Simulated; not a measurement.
# ZrRb2Cl5, a composed functional: a self-consistent calculation at fixed positions

Program: an electronic-structure code (development build), plane waves with its own PAW datasets. The cell is a crystal's, with a point defect. It was generated, and needn't be a real material.

## Input

Lengths are in Å, energies in eV and positions fractional. Keys for the starting density, mixing and convergence are left out.

```yaml
crystal:
  lattice:
    - [0.014565, 5.113294, 5.114154]
    - [5.157269, 0.01434, 5.114379]
    - [5.103521, 5.05977, 0.068089]
  atoms:
    - { symbol: Zr, position: [0.047105, 0.00067, 0.972927] }
    - { symbol: Rb, position: [0.260842, 0.232869, 0.189212] }
    - { symbol: Rb, position: [0.755173, 0.760797, 0.762437] }
    - { symbol: Cl, position: [0.717993, 0.25786, 0.232425] }
    - { symbol: Cl, position: [0.230129, 0.751217, 0.750263] }
    - { symbol: Cl, position: [0.763373, 0.221281, 0.833274] }
    - { symbol: Cl, position: [0.25741, 0.240866, 0.716305] }
    - { symbol: Cl, position: [0.733185, 0.681662, 0.265417] }
kpoints:
  mp_grid: { grid: [3, 3, 3], shift: [0.5, 0.0, 0.5] }
magnetization:
  spin_polarized: false
scf:
  occupations: { method: fermi_dirac }
  lower_state_search: "off"
hamiltonian:
  pseudopotentials: { kind: paw }
  xc: { exchange: r2scan, correlation: pbe }
total_charge: 1
basis:
  ecutwfc: 500
```

## Result

- Free energy: -16186.6004 eV per cell, -2023.3251 eV per atom (its zero depends on the PAW datasets)
- Energy extrapolated to zero smearing: -16186.6004 eV per cell
- Valence electrons: 64
- k-points at the start of the run: 14
- Spin: not polarised

Electrons near each atom are the smooth valence density's integral over a sphere (radii in Å: Zr 1.40, Rb 1.40, Cl 1.28). The spheres may overlap, only waves up to 11 Å⁻¹ are summed, and the values aren't ionic charges.

| Atom | Electrons |
|---|---|
| Zr 1 | 9.94 |
| Rb 2 | 7.44 |
| Rb 3 | 7.44 |
| Cl 4 | 6.21 |
| Cl 5 | 6.24 |
| Cl 6 | 6.33 |
| Cl 7 | 6.29 |
| Cl 8 | 6.17 |

Long-wave Fourier components of the smooth valence density, as its integral over the cell times exp(-iG·r), in electrons:

| h k l | d, Å | Re | Im |
|---|---|---|---|
| 1 1 1 | 5.920 | 7.15 | 3.78 |
| 1 0 0 | 5.897 | 7.79 | 3.61 |
| 0 1 0 | 5.897 | 9.15 | -6.38 |
| 0 0 1 | 5.815 | 14.0 | 6.97 |
| 0 1 1 | 5.123 | 0.94 | 0.55 |
| 1 1 0 | 5.080 | 1.27 | -3.19 |
| 1 0 1 | 5.079 | 13.8 | 4.37 |
| 1 2 1 | 3.631 | 4.56 | -6.72 |
| 1 -1 0 | 3.621 | 12.5 | -4.84 |
| 2 1 1 | 3.616 | 12.5 | 0.06 |
| 1 1 2 | 3.593 | 12.6 | 7.63 |
| 1 0 -1 | 3.583 | 2.36 | -4.12 |
| 0 1 -1 | 3.568 | 14.0 | -7.87 |
| 0 2 1 | 3.099 | 0.32 | -4.18 |

This state isn't known to be the ground state.
